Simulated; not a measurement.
# BSe2, PBE: a self-consistent calculation at fixed positions

Program: an electronic-structure code (development build), plane waves with its own PAW datasets. The cell is a known structure type with other elements put in, then strained and with its atoms displaced. It was generated, and needn't be a real material.

## Input

Lengths are in Å, energies in eV and positions fractional. Keys for the starting density, mixing and convergence are left out.

```yaml
crystal:
  lattice:
    - [3.37132, -0.019086, 0.000899]
    - [-1.702189, 2.948804, -0.058852]
    - [0.001561, -0.117088, 6.451691]
  atoms:
    - { symbol: B, position: [0.042559, 0.011163, 0.991453] }
    - { symbol: Se, position: [0.358393, 0.691835, 0.246385] }
    - { symbol: Se, position: [0.633985, 0.285308, 0.771917] }
kpoints:
  mp_grid: { grid: [6, 6, 3], shift: [0.5, 0.0, 0.5] }
magnetization:
  spin_polarized: false
scf:
  occupations: { method: fermi_dirac }
  lower_state_search: "off"
hamiltonian:
  pseudopotentials: { kind: paw }
  xc: pbe
basis:
  ecutwfc: 420
```

## Result

- Free energy: -11091.8844 eV per cell, -3697.2948 eV per atom (its zero depends on the PAW datasets)
- Energy extrapolated to zero smearing: -11091.8557 eV per cell
- Valence electrons: 35
- k-points at the start of the run: 54
- Spin: not polarised

Electrons near each atom are the smooth valence density's integral over a sphere (radii in Å: B 1.15, Se 1.40). The spheres may overlap, only waves up to 11 Å⁻¹ are summed, and the values aren't ionic charges.

| Atom | Electrons |
|---|---|
| B 1 | 2.23 |
| Se 2 | 14.68 |
| Se 3 | 14.81 |

Long-wave Fourier components of the smooth valence density, as its integral over the cell times exp(-iG·r), in electrons:

| h k l | d, Å | Re | Im |
|---|---|---|---|
| 0 0 1 | 6.448 | 4.77 | 0.00 |
| 0 0 2 | 3.224 | -20.7 | 2.72 |
| 1 -1 0 | 2.938 | -10.4 | 0.29 |
| 0 1 0 | 2.938 | -4.99 | -0.55 |
| 1 0 0 | 2.910 | -12.7 | -0.63 |
| 0 1 -1 | 2.712 | -18.6 | -2.69 |
| 1 -1 1 | 2.693 | 16.8 | -1.82 |
| 1 0 -1 | 2.671 | 15.0 | 0.84 |
| 1 -1 -1 | 2.655 | -16.6 | -0.42 |
| 0 1 1 | 2.636 | 19.3 | 0.25 |
| 1 0 1 | 2.634 | -15.1 | 0.32 |
| 0 1 -2 | 2.214 | 2.73 | 0.31 |
| 1 -1 2 | 2.193 | 11.7 | -1.86 |
| 1 0 -2 | 2.180 | 13.1 | 1.53 |

This state isn't known to be the ground state.
